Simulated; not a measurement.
# Cs2F8Au2, a composed functional: a self-consistent calculation at fixed positions

Program: an electronic-structure code (development build), plane waves with its own PAW datasets. The cell is a known structure type with other elements put in, at an estimated volume. It was generated, and needn't be a real material.

## Input

Lengths are in Å, energies in eV and positions fractional. Keys for the starting density, mixing and convergence are left out.

```yaml
crystal:
  lattice:
    - [0.0, 6.22243, 0.0]
    - [6.22243, 0.0, 0.0]
    - [3.111215, 3.111215, -5.965679]
  atoms:
    - { symbol: Cs, position: [0.25, 0.25, 0.5] }
    - { symbol: Cs, position: [0.75, 0.75, 0.5] }
    - { symbol: F, position: [0.781, 0.281, 0.762] }
    - { symbol: F, position: [0.281, 0.457, 0.762] }
    - { symbol: F, position: [0.457, 0.957, 0.762] }
    - { symbol: F, position: [0.957, 0.781, 0.762] }
    - { symbol: F, position: [0.719, 0.543, 0.238] }
    - { symbol: F, position: [0.219, 0.719, 0.238] }
    - { symbol: F, position: [0.043, 0.219, 0.238] }
    - { symbol: F, position: [0.543, 0.043, 0.238] }
    - { symbol: Au, position: [0.5, 0.0, 0.0] }
    - { symbol: Au, position: [0.0, 0.5, 0.0] }
kpoints:
  mp_grid: { grid: [3, 3, 3], shift: [0.0, 0.0, 0.0] }
magnetization:
  spin_polarized: false
scf:
  occupations: { method: gaussian, width: 0.1262 }
  lower_state_search: "off"
hamiltonian:
  pseudopotentials: { kind: paw }
  xc: { exchange: rpbe, correlation: lyp }
basis:
  ecutwfc: 420
```

## Result

- Free energy: -44140.3794 eV per cell, -3678.3649 eV per atom (its zero depends on the PAW datasets)
- Energy extrapolated to zero smearing: -44140.3794 eV per cell
- Valence electrons: 112
- k-points at the start of the run: 6
- Spin: not polarised

Electrons near each atom are the smooth valence density's integral over a sphere (radii in Å: Cs 1.40, F 0.96, Au 1.40). The spheres may overlap, only waves up to 11 Å⁻¹ are summed, and the values aren't ionic charges.

| Atom | Electrons |
|---|---|
| Cs 1 | 6.76 |
| Cs 2 | 6.76 |
| F 3 | 6.66 |
| F 4 | 6.66 |
| F 5 | 6.66 |
| F 6 | 6.66 |
| F 7 | 6.66 |
| F 8 | 6.66 |
| F 9 | 6.66 |
| F 10 | 6.66 |
| Au 11 | 17.84 |
| Au 12 | 17.84 |

Long-wave Fourier components of the smooth valence density, as its integral over the cell times exp(-iG·r), in electrons:

| h k l | d, Å | Re | Im |
|---|---|---|---|
| 0 0 1 | 5.966 | 23.4 | 0.00 |
| 1 1 1 | 4.400 | -32.6 | 0.00 |
| 1 -1 0 | 4.400 | -32.6 | 0.00 |
| 1 1 0 | 3.541 | -35.0 | 0.00 |
| 1 1 2 | 3.541 | -35.0 | 0.00 |
| 1 -1 1 | 3.541 | -35.0 | 0.00 |
| 1 -1 -1 | 3.541 | -35.0 | 0.00 |
| 0 2 1 | 3.111 | 10.2 | 0.00 |
| 2 0 1 | 3.111 | 10.2 | 0.00 |
| 0 0 2 | 2.983 | -14.1 | 0.00 |
| 0 2 0 | 2.759 | 14.7 | 0.00 |
| 0 2 2 | 2.759 | 14.7 | 0.00 |
| 2 0 0 | 2.759 | 14.7 | 0.00 |
| 2 0 2 | 2.759 | 14.7 | 0.00 |

This state isn't known to be the ground state.
